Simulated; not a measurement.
# NdH2, a composed functional: a self-consistent calculation at fixed positions

Program: an electronic-structure code (development build), plane waves with its own PAW datasets. The cell is a slab in vacuum. It was generated, and needn't be a real material.

## Input

Lengths are in Å, energies in eV and positions fractional. Keys for the starting density, mixing and convergence are left out.

```yaml
crystal:
  lattice:
    - [3.943587, 0.0, 0.0]
    - [0.052293, 3.02483, 0.0]
    - [0.0, 0.0, 14.464466]
  atoms:
    - { symbol: Nd, position: [0.289878, 0.084002, 0.110495] }
    - { symbol: H, position: [0.748467, 0.411358, 0.19146] }
    - { symbol: H, position: [0.773285, 0.57954, 0.052251] }
kpoints:
  mp_grid: { grid: [5, 6, 1], shift: [0.0, 0.5, 0.0] }
magnetization:
  spin_polarized: false
scf:
  occupations: { method: fermi_dirac }
  lower_state_search: "off"
hamiltonian:
  pseudopotentials: { kind: paw }
  xc:
    exchange: { pbe: { weight: 1.0, kappa: 1.12, mu: 0.1709 } }
    correlation: { pbe: { weight: 1.0, beta: 0.0388 } }
basis:
  ecutwfc: 420
```

## Result

- Free energy: -7327.7296 eV per cell, -2442.5765 eV per atom (its zero depends on the PAW datasets)
- Energy extrapolated to zero smearing: -7327.4033 eV per cell
- Valence electrons: 16
- k-points at the start of the run: 15
- Spin: not polarised

Electrons near each atom are the smooth valence density's integral over a sphere (radii in Å: Nd 1.40, H 0.66). The spheres may overlap, only waves up to 11 Å⁻¹ are summed, and the values aren't ionic charges.

| Atom | Electrons |
|---|---|
| Nd 1 | 11.60 |
| H 2 | 0.60 |
| H 3 | 0.60 |

Long-wave Fourier components of the smooth valence density, as its integral over the cell times exp(-iG·r), in electrons:

| h k l | d, Å | Re | Im |
|---|---|---|---|
| 0 0 1 | 14.464 | 11.6 | -9.86 |
| 0 0 2 | 7.232 | 2.21 | -13.0 |
| 0 0 3 | 4.822 | -5.25 | -9.18 |
| 1 0 0 | 3.943 | -2.04 | -6.52 |
| 1 0 1 | 3.804 | -5.58 | -3.79 |
| 1 0 -1 | 3.804 | 2.60 | -6.43 |
| 0 0 4 | 3.616 | -7.39 | -2.95 |
| 1 0 2 | 3.462 | -6.65 | 0.50 |
| 1 0 -2 | 3.462 | 6.18 | -3.21 |
| 1 0 3 | 3.052 | -4.70 | 4.43 |
| 1 0 -3 | 3.052 | 6.54 | 1.64 |
| 0 1 0 | 3.025 | 4.19 | -3.29 |
| 0 1 1 | 2.961 | 0.97 | -4.88 |
| 0 1 -1 | 2.961 | 5.60 | 0.42 |

This state isn't known to be the ground state.
